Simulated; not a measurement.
# LiZn7F16, r2SCAN: a self-consistent calculation at fixed positions

Program: an electronic-structure code (development build), plane waves with its own PAW datasets. The cell is a crystal's, with a point defect. It was generated, and needn't be a real material.

## Input

Lengths are in Å, energies in eV and positions fractional. Keys for the starting density, mixing and convergence are left out.

```yaml
crystal:
  lattice:
    - [4.69367067, 4.69367067, 0.0]
    - [-4.69367067, 4.69367067, 0.0]
    - [0.0, 0.0, 6.19564528]
  atoms:
    - { symbol: Li, position: [0.0, 0.0, 0.0] }
    - { symbol: Zn, position: [0.0, 0.0, 0.5] }
    - { symbol: Zn, position: [0.5, 0.5, 0.0] }
    - { symbol: Zn, position: [0.5, 0.5, 0.5] }
    - { symbol: Zn, position: [0.5, 0.0, 0.25] }
    - { symbol: Zn, position: [0.5, 0.0, 0.75] }
    - { symbol: Zn, position: [0.0, 0.5, 0.25] }
    - { symbol: Zn, position: [0.0, 0.5, 0.75] }
    - { symbol: F, position: [0.304, 0.0, 0.0], spin: 0.1667 }
    - { symbol: F, position: [0.304, 0.0, 0.5] }
    - { symbol: F, position: [0.804, 0.5, 0.0] }
    - { symbol: F, position: [0.804, 0.5, 0.5] }
    - { symbol: F, position: [0.696, 0.0, 0.0], spin: 0.1667 }
    - { symbol: F, position: [0.696, 0.0, 0.5] }
    - { symbol: F, position: [0.196, 0.5, 0.0] }
    - { symbol: F, position: [0.196, 0.5, 0.5] }
    - { symbol: F, position: [0.5, 0.696, 0.25] }
    - { symbol: F, position: [0.5, 0.696, 0.75] }
    - { symbol: F, position: [0.0, 0.196, 0.25], spin: 0.1667 }
    - { symbol: F, position: [0.0, 0.196, 0.75], spin: 0.1667 }
    - { symbol: F, position: [0.5, 0.304, 0.25] }
    - { symbol: F, position: [0.5, 0.304, 0.75] }
    - { symbol: F, position: [0.0, 0.804, 0.25], spin: 0.1667 }
    - { symbol: F, position: [0.0, 0.804, 0.75], spin: 0.1667 }
kpoints:
  mp_grid: { grid: [3, 3, 3], shift: [0.5, 0.5, 0.5] }
magnetization:
  spin_polarized: true
scf:
  occupations: { method: fermi_dirac }
hamiltonian:
  pseudopotentials: { kind: paw }
  xc: r2scan
basis:
  ecutwfc: 500
```

## Result

- Free energy: -36455.3017 eV per cell, -1518.9709 eV per atom (its zero depends on the PAW datasets)
- Energy extrapolated to zero smearing: -36455.1710 eV per cell
- Valence electrons: 199
- k-points at the start of the run: 8
- Spin: collinear, with every site's spin moment under 0.01 μB

Electrons near each atom are the smooth valence density's integral over a sphere (radii in Å: Li 1.40, Zn 1.40, F 0.96). The spheres may overlap, only waves up to 11 Å⁻¹ are summed, and the values aren't ionic charges.

| Atom | Electrons |
|---|---|
| Li 1 | 3.47 |
| Zn 2 | 11.58 |
| Zn 3 | 11.61 |
| Zn 4 | 11.64 |
| Zn 5 | 11.62 |
| Zn 6 | 11.62 |
| Zn 7 | 11.61 |
| Zn 8 | 11.61 |
| F 9 | 6.74 |
| F 10 | 6.76 |
| F 11 | 6.76 |
| F 12 | 6.77 |
| F 13 | 6.74 |
| F 14 | 6.76 |
| F 15 | 6.76 |
| F 16 | 6.77 |
| F 17 | 6.77 |
| F 18 | 6.77 |
| F 19 | 6.73 |
| F 20 | 6.73 |
| F 21 | 6.77 |
| F 22 | 6.77 |
| F 23 | 6.73 |
| F 24 | 6.73 |

Long-wave Fourier components of the smooth valence density, as its integral over the cell times exp(-iG·r), in electrons:

| h k l | d, Å | Re | Im |
|---|---|---|---|
| 0 1 0 | 6.638 | -8.13 | 0.00 |
| 1 0 0 | 6.638 | -8.14 | 0.00 |
| 0 0 1 | 6.196 | -8.01 | 0.00 |
| 1 1 0 | 4.694 | -7.63 | 0.00 |
| 1 -1 0 | 4.694 | -7.63 | 0.00 |
| 0 1 1 | 4.529 | -7.45 | 0.00 |
| 0 1 -1 | 4.529 | -7.45 | 0.00 |
| 1 0 1 | 4.529 | -7.59 | 0.00 |
| 1 0 -1 | 4.529 | -7.59 | 0.00 |
| 1 1 1 | 3.741 | -7.13 | 0.00 |
| 1 1 -1 | 3.741 | -7.13 | 0.00 |
| 1 -1 1 | 3.741 | -7.13 | 0.00 |
| 1 -1 -1 | 3.741 | -7.13 | 0.00 |
| 0 2 0 | 3.319 | 73.1 | 0.00 |

This state isn't known to be the ground state.
